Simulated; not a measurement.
# KNdS2, RPBE: a self-consistent calculation at fixed positions

Program: an electronic-structure code (development build), plane waves with its own PAW datasets. The cell is a slab in vacuum. It was generated, and needn't be a real material.

## Input

Lengths are in Å, energies in eV and positions fractional. Keys for the starting density, mixing and convergence are left out.

```yaml
crystal:
  lattice:
    - [4.2607, 0.0, 0.0]
    - [-2.101686, -7.480858, 0.0]
    - [0.0, 0.0, 16.064714]
  atoms:
    - { symbol: K, position: [0.717432, 0.046223, 0.141886] }
    - { symbol: Nd, position: [0.454947, 0.486959, 0.02763] }
    - { symbol: S, position: [0.060352, 0.742371, 0.081353] }
    - { symbol: S, position: [0.392552, 0.349772, 0.191563] }
kpoints:
  mp_grid: { grid: [5, 3, 1], shift: [0.5, 0.5, 0.0] }
magnetization:
  spin_polarized: false
scf:
  occupations: { method: fermi_dirac, width: 0.0275 }
  lower_state_search: "off"
hamiltonian:
  pseudopotentials: { kind: paw }
  xc: rpbe
basis:
  ecutwfc: 420
```

## Result

- Free energy: -10695.2513 eV per cell, -2673.8128 eV per atom (its zero depends on the PAW datasets)
- Energy extrapolated to zero smearing: -10695.2160 eV per cell
- Valence electrons: 35
- k-points at the start of the run: 8
- Spin: not polarised

Electrons near each atom are the smooth valence density's integral over a sphere (radii in Å: K 1.40, Nd 1.40, S 1.32). The spheres may overlap, only waves up to 11 Å⁻¹ are summed, and the values aren't ionic charges.

| Atom | Electrons |
|---|---|
| K 1 | 7.82 |
| Nd 2 | 11.45 |
| S 3 | 5.16 |
| S 4 | 5.09 |

Long-wave Fourier components of the smooth valence density, as the integral over the cell of the density times exp(-iG·r), in electrons:

| h k l | d, Å | Re | Im |
|---|---|---|---|
| 0 0 1 | 16.065 | 25.9 | -17.7 |
| 0 0 2 | 8.032 | 8.47 | -20.6 |
| 0 1 0 | 7.481 | -7.83 | -2.06 |
| 0 1 1 | 6.782 | -11.4 | 0.44 |
| 0 1 -1 | 6.782 | -4.60 | 1.45 |
| 0 1 2 | 5.474 | -10.2 | 4.40 |
| 0 1 -2 | 5.474 | -8.35 | 6.16 |
| 0 0 3 | 5.355 | -1.40 | -11.3 |
| 0 1 3 | 4.354 | -7.04 | 5.39 |
| 0 1 -3 | 4.354 | -15.8 | 3.45 |
| 1 0 0 | 4.102 | -9.06 | -0.34 |
| 1 -1 0 | 4.094 | 7.82 | 2.48 |
| 0 0 4 | 4.016 | -0.44 | -2.77 |
| 1 0 1 | 3.974 | -5.52 | 2.76 |

This state isn't known to be the ground state. Spin polarisation was switched off, and a magnetic state may lie much lower.
